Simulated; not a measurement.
# Yb2Ag2Ge2, PBE: a self-consistent calculation at fixed positions

Program: an electronic-structure code (development build), plane waves with its own PAW datasets. The cell is a known structure type with other elements put in, at an estimated volume. It was generated, and needn't be a real material.

## Input

Lengths are in Å, energies in eV and positions fractional. Keys for the starting density, mixing and convergence are left out.

```yaml
crystal:
  lattice:
    - [2.167961, 3.755013, 0.0]
    - [-2.167961, 3.755013, 0.0]
    - [0.0, 0.0, 7.506499]
  atoms:
    - { symbol: Yb, position: [0.0, 0.0, 0.0] }
    - { symbol: Yb, position: [0.0, 0.0, 0.5] }
    - { symbol: Ag, position: [0.3333, 0.3334, 0.25] }
    - { symbol: Ag, position: [0.6666, 0.6667, 0.75] }
    - { symbol: Ge, position: [0.3333, 0.3334, 0.75] }
    - { symbol: Ge, position: [0.6666, 0.6667, 0.25] }
kpoints:
  mp_grid: { grid: [5, 5, 3], shift: [0.0, 0.0, 0.5] }
magnetization:
  spin_polarized: false
scf:
  occupations: { method: fermi_dirac }
  lower_state_search: "off"
hamiltonian:
  pseudopotentials: { kind: paw }
  xc: pbe
basis:
  ecutwfc: 420
```

## Result

- Free energy: -51363.7099 eV per cell, -8560.6183 eV per atom (its zero depends on the PAW datasets)
- Energy extrapolated to zero smearing: -51363.5672 eV per cell
- Valence electrons: 114
- k-points at the start of the run: 18
- Spin: not polarised

Electrons near each atom are the smooth valence density's integral over a sphere (radii in Å: Yb 1.40, Ag 1.40, Ge 1.40). The spheres may overlap, only waves up to 11 Å⁻¹ are summed, and the values aren't ionic charges.

| Atom | Electrons |
|---|---|
| Yb 1 | 22.06 |
| Yb 2 | 22.06 |
| Ag 3 | 18.43 |
| Ag 4 | 18.43 |
| Ge 5 | 13.11 |
| Ge 6 | 13.11 |

Long-wave Fourier components of the smooth valence density, as the integral over the cell of the density times exp(-iG·r), in electrons:

| h k l | d, Å | Re | Im |
|---|---|---|---|
| 0 1 0 | 3.755 | 11.4 | 0.01 |
| 1 0 0 | 3.755 | 11.4 | -0.01 |
| 1 1 0 | 3.755 | 11.4 | 0.00 |
| 0 0 2 | 3.753 | -13.8 | 0.00 |
| 0 1 1 | 3.358 | -5.67 | 0.00 |
| 0 1 -1 | 3.358 | 5.67 | 0.00 |
| 1 0 1 | 3.358 | -5.67 | 0.00 |
| 1 0 -1 | 3.358 | 5.67 | 0.00 |
| 1 1 1 | 3.358 | 5.68 | 0.00 |
| 1 1 -1 | 3.358 | -5.68 | 0.00 |
| 0 1 2 | 2.655 | 50.7 | -0.01 |
| 0 1 -2 | 2.655 | 50.7 | -0.01 |
| 1 0 2 | 2.655 | 50.7 | 0.01 |
| 1 0 -2 | 2.655 | 50.7 | 0.01 |

This state isn't known to be the ground state.
